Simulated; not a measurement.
# Er2Cu8P6, PBE: a self-consistent calculation at fixed positions

Program: an electronic-structure code (development build), plane waves with its own PAW datasets. The cell is a known structure type with other elements put in, at an estimated volume. It was generated, and needn't be a real material.

## Input

Lengths are in Å, energies in eV and positions fractional. Keys for the starting density, mixing and convergence are left out.

```yaml
crystal:
  lattice:
    - [5.68446, 0.0, 0.0]
    - [0.0, 5.68446, 0.0]
    - [0.0, 0.0, 7.221339]
  atoms:
    - { symbol: Er, position: [0.25, 0.25, 0.02013] }
    - { symbol: Er, position: [0.75, 0.75, 0.97987] }
    - { symbol: Cu, position: [0.48269, 0.01731, 0.67259] }
    - { symbol: Cu, position: [0.48269, 0.48269, 0.67259] }
    - { symbol: Cu, position: [0.01731, 0.48269, 0.67259] }
    - { symbol: Cu, position: [0.01731, 0.01731, 0.67259] }
    - { symbol: Cu, position: [0.98269, 0.98269, 0.32741] }
    - { symbol: Cu, position: [0.98269, 0.51731, 0.32741] }
    - { symbol: Cu, position: [0.51731, 0.51731, 0.32741] }
    - { symbol: Cu, position: [0.51731, 0.98269, 0.32741] }
    - { symbol: P, position: [0.75, 0.25, 0.8466] }
    - { symbol: P, position: [0.25, 0.75, 0.8466] }
    - { symbol: P, position: [0.25, 0.75, 0.1534] }
    - { symbol: P, position: [0.75, 0.25, 0.1534] }
    - { symbol: P, position: [0.25, 0.25, 0.4756] }
    - { symbol: P, position: [0.75, 0.75, 0.5244] }
kpoints:
  mp_grid: { grid: [3, 3, 3], shift: [0.0, 0.0, 0.5] }
magnetization:
  spin_polarized: false
scf:
  occupations: { method: fermi_dirac, width: 0.0501 }
  lower_state_search: "off"
hamiltonian:
  pseudopotentials: { kind: paw }
  xc: pbe
basis:
  ecutwfc: 420
```

## Result

- Free energy: -81714.5935 eV per cell, -5107.1621 eV per atom (its zero depends on the PAW datasets)
- Energy extrapolated to zero smearing: -81714.3753 eV per cell
- Valence electrons: 226
- k-points at the start of the run: 6
- Spin: not polarised

Electrons near each atom are the smooth valence density's integral over a sphere (radii in Å: Er 1.40, Cu 1.40, P 1.39). The spheres may overlap, only waves up to 11 Å⁻¹ are summed, and the values aren't ionic charges.

| Atom | Electrons |
|---|---|
| Er 1 | 20.10 |
| Er 2 | 20.10 |
| Cu 3 | 18.92 |
| Cu 4 | 18.92 |
| Cu 5 | 18.92 |
| Cu 6 | 18.92 |
| Cu 7 | 18.92 |
| Cu 8 | 18.92 |
| Cu 9 | 18.92 |
| Cu 10 | 18.92 |
| P 11 | 4.86 |
| P 12 | 4.86 |
| P 13 | 4.86 |
| P 14 | 4.86 |
| P 15 | 4.94 |
| P 16 | 4.94 |

Long-wave Fourier components of the smooth valence density, as its integral over the cell times exp(-iG·r), in electrons:

| h k l | d, Å | Re | Im |
|---|---|---|---|
| 0 0 1 | 7.221 | -26.2 | 0.00 |
| 0 1 1 | 4.467 | 7.32 | 0.00 |
| 0 1 -1 | 4.467 | -7.32 | 0.00 |
| 1 0 1 | 4.467 | 7.32 | 0.00 |
| 1 0 -1 | 4.467 | -7.32 | 0.00 |
| 1 1 0 | 4.019 | -30.0 | 0.00 |
| 1 -1 0 | 4.019 | 30.0 | 0.00 |
| 0 0 2 | 3.611 | -38.0 | 0.00 |
| 1 1 1 | 3.512 | -20.9 | 0.00 |
| 1 1 -1 | 3.512 | -20.9 | 0.00 |
| 1 -1 1 | 3.512 | 20.9 | 0.00 |
| 1 -1 -1 | 3.512 | 20.9 | 0.00 |
| 0 1 2 | 3.048 | -16.8 | 0.00 |
| 0 1 -2 | 3.048 | 16.8 | 0.00 |

This state isn't known to be the ground state.
